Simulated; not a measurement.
# La2Sn2O6, r2SCAN: a self-consistent calculation at fixed positions

Program: an electronic-structure code (development build), plane waves with its own PAW datasets. The cell is a known structure type with other elements put in, then strained and with its atoms displaced. It was generated, and needn't be a real material.

## Input

Lengths are in Å, energies in eV and positions fractional. Keys for the starting density, mixing and convergence are left out.

```yaml
crystal:
  lattice:
    - [2.631912, -1.818202, -4.511752]
    - [-0.092237, 3.127184, -4.56365]
    - [3.809184, 1.780418, 4.608026]
  atoms:
    - { symbol: La, position: [0.385402, 0.415121, 0.101716] }
    - { symbol: La, position: [0.695671, 0.617482, 0.903127] }
    - { symbol: Sn, position: [0.112725, 0.183914, 0.490982] }
    - { symbol: Sn, position: [0.848756, 0.819057, 0.505128] }
    - { symbol: O, position: [0.580927, 0.932209, 0.693136] }
    - { symbol: O, position: [0.205921, 0.55152, 0.709143] }
    - { symbol: O, position: [0.998004, 0.232746, 0.742834] }
    - { symbol: O, position: [0.445736, 0.038941, 0.257379] }
    - { symbol: O, position: [0.839728, 0.434679, 0.29255] }
    - { symbol: O, position: [0.995484, 0.853051, 0.283119] }
kpoints:
  mp_grid: { grid: [4, 4, 4], shift: [0.5, 0.5, 0.0] }
magnetization:
  spin_polarized: false
scf:
  occupations: { method: methfessel_paxton, width: 0.056 }
  lower_state_search: "off"
hamiltonian:
  pseudopotentials: { kind: paw }
  xc: r2scan
basis:
  ecutwfc: 500
```

## Result

- Free energy: -28021.3379 eV per cell, -2802.1338 eV per atom (its zero depends on the PAW datasets)
- Energy extrapolated to zero smearing: -28021.3379 eV per cell
- Valence electrons: 86
- k-points at the start of the run: 32
- Spin: not polarised

Electrons near each atom are the smooth valence density's integral over a sphere (radii in Å: La 1.40, Sn 1.40, O 0.95). The spheres may overlap, only waves up to 11 Å⁻¹ are summed, and the values aren't ionic charges.

| Atom | Electrons |
|---|---|
| La 1 | 8.31 |
| La 2 | 8.51 |
| Sn 3 | 13.30 |
| Sn 4 | 12.93 |
| O 5 | 5.75 |
| O 6 | 5.75 |
| O 7 | 5.98 |
| O 8 | 5.63 |
| O 9 | 5.91 |
| O 10 | 5.88 |

Long-wave Fourier components of the smooth valence density, as its integral over the cell times exp(-iG·r), in electrons:

| h k l | d, Å | Re | Im |
|---|---|---|---|
| 0 0 1 | 5.384 | -16.6 | -0.63 |
| 1 0 0 | 4.714 | 12.1 | 4.07 |
| 0 1 0 | 4.587 | 1.84 | 0.51 |
| 1 1 -1 | 4.555 | 4.65 | 3.79 |
| 0 1 -1 | 4.248 | -13.9 | 2.72 |
| 1 1 0 | 4.112 | -15.7 | -1.62 |
| 1 0 -1 | 4.060 | -18.0 | -1.63 |
| 1 0 1 | 3.189 | -16.0 | -0.47 |
| 1 1 -2 | 3.068 | -12.8 | -0.06 |
| 0 1 1 | 3.034 | -13.7 | -3.00 |
| 1 -1 0 | 2.818 | 12.1 | 4.03 |
| 1 2 -1 | 2.765 | 8.87 | 0.93 |
| 2 1 -1 | 2.763 | 7.73 | 1.38 |
| 0 1 -2 | 2.750 | 3.04 | 2.04 |

This state isn't known to be the ground state.
